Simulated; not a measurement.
# Ga6Nb10, r2SCAN: a self-consistent calculation at fixed positions

Program: an electronic-structure code (development build), plane waves with its own PAW datasets. The cell matches entry 1522304 of the Crystallography Open Database, at 1.000 times its volume per atom.

## Input

Lengths are in Å, energies in eV and positions fractional. Keys for the starting density, mixing and convergence are left out.

```yaml
crystal:
  lattice:
    - [-5.15115833, 5.15115833, 2.53032338]
    - [5.15115833, -5.15115833, 2.53032338]
    - [5.15115833, 5.15115833, -2.53032338]
  atoms:
    - { symbol: Ga, position: [0.6654, 0.1654, 0.8308] }
    - { symbol: Ga, position: [0.1654, 0.3346, 0.5] }
    - { symbol: Ga, position: [0.3346, 0.8346, 0.1692] }
    - { symbol: Ga, position: [0.8346, 0.6654, 0.5] }
    - { symbol: Nb, position: [0.2215, 0.0761, 0.2976] }
    - { symbol: Nb, position: [0.0761, 0.7785, 0.8546] }
    - { symbol: Nb, position: [0.7785, 0.9239, 0.7024] }
    - { symbol: Nb, position: [0.9239, 0.2215, 0.1454] }
    - { symbol: Nb, position: [0.2785, 0.5761, 0.8546] }
    - { symbol: Nb, position: [0.4239, 0.2785, 0.7024] }
    - { symbol: Nb, position: [0.7215, 0.4239, 0.1454] }
    - { symbol: Nb, position: [0.5761, 0.7215, 0.2976] }
    - { symbol: Ga, position: [0.0, 0.0, 0.0] }
    - { symbol: Ga, position: [0.5, 0.5, 0.0] }
    - { symbol: Nb, position: [0.75, 0.25, 0.5] }
    - { symbol: Nb, position: [0.25, 0.75, 0.5] }
kpoints:
  mp_grid: { grid: [4, 4, 3], shift: [0.0, 0.0, 0.5] }
magnetization:
  spin_polarized: false
scf:
  occupations: { method: cold, width: 0.013 }
  lower_state_search: "off"
hamiltonian:
  pseudopotentials: { kind: paw }
  xc: r2scan
basis:
  ecutwfc: 500
```

## Result

- Free energy: -68379.0326 eV per cell, -4273.6895 eV per atom (its zero depends on the PAW datasets)
- Energy extrapolated to zero smearing: -68379.0324 eV per cell
- Valence electrons: 208
- k-points at the start of the run: 17
- Spin: not polarised

Electrons near each atom are the smooth valence density's integral over a sphere (radii in Å: Ga 1.40, Nb 1.40). The spheres may overlap, only waves up to 11 Å⁻¹ are summed, and the values aren't ionic charges.

| Atom | Electrons |
|---|---|
| Ga 1 | 12.48 |
| Ga 2 | 12.49 |
| Ga 3 | 12.48 |
| Ga 4 | 12.49 |
| Nb 5 | 11.34 |
| Nb 6 | 11.34 |
| Nb 7 | 11.34 |
| Nb 8 | 11.34 |
| Nb 9 | 11.34 |
| Nb 10 | 11.34 |
| Nb 11 | 11.34 |
| Nb 12 | 11.34 |
| Ga 13 | 12.86 |
| Ga 14 | 12.86 |
| Nb 15 | 11.53 |
| Nb 16 | 11.53 |

Long-wave Fourier components of the smooth valence density, as its integral over the cell times exp(-iG·r), in electrons:

| h k l | d, Å | Re | Im |
|---|---|---|---|
| 0 0 1 | 7.285 | 3.32 | 0.00 |
| 1 -1 0 | 7.285 | 3.31 | 0.00 |
| 1 -1 1 | 5.151 | 6.42 | 0.00 |
| 1 -1 -1 | 5.151 | 6.42 | 0.00 |
| 0 0 2 | 3.642 | 10.4 | 0.00 |
| 2 -2 0 | 3.642 | 10.4 | 0.00 |
| 0 1 1 | 3.407 | 9.58 | 0.00 |
| 0 1 -2 | 3.407 | -9.58 | 0.00 |
| 1 0 1 | 3.407 | -9.58 | 0.00 |
| 1 0 -2 | 3.407 | 9.58 | 0.00 |
| 1 -2 0 | 3.407 | -9.58 | 0.00 |
| 1 -2 1 | 3.407 | 9.57 | 0.00 |
| 2 -1 0 | 3.407 | 9.58 | 0.00 |
| 2 -1 -1 | 3.407 | -9.57 | 0.00 |

This state isn't known to be the ground state.
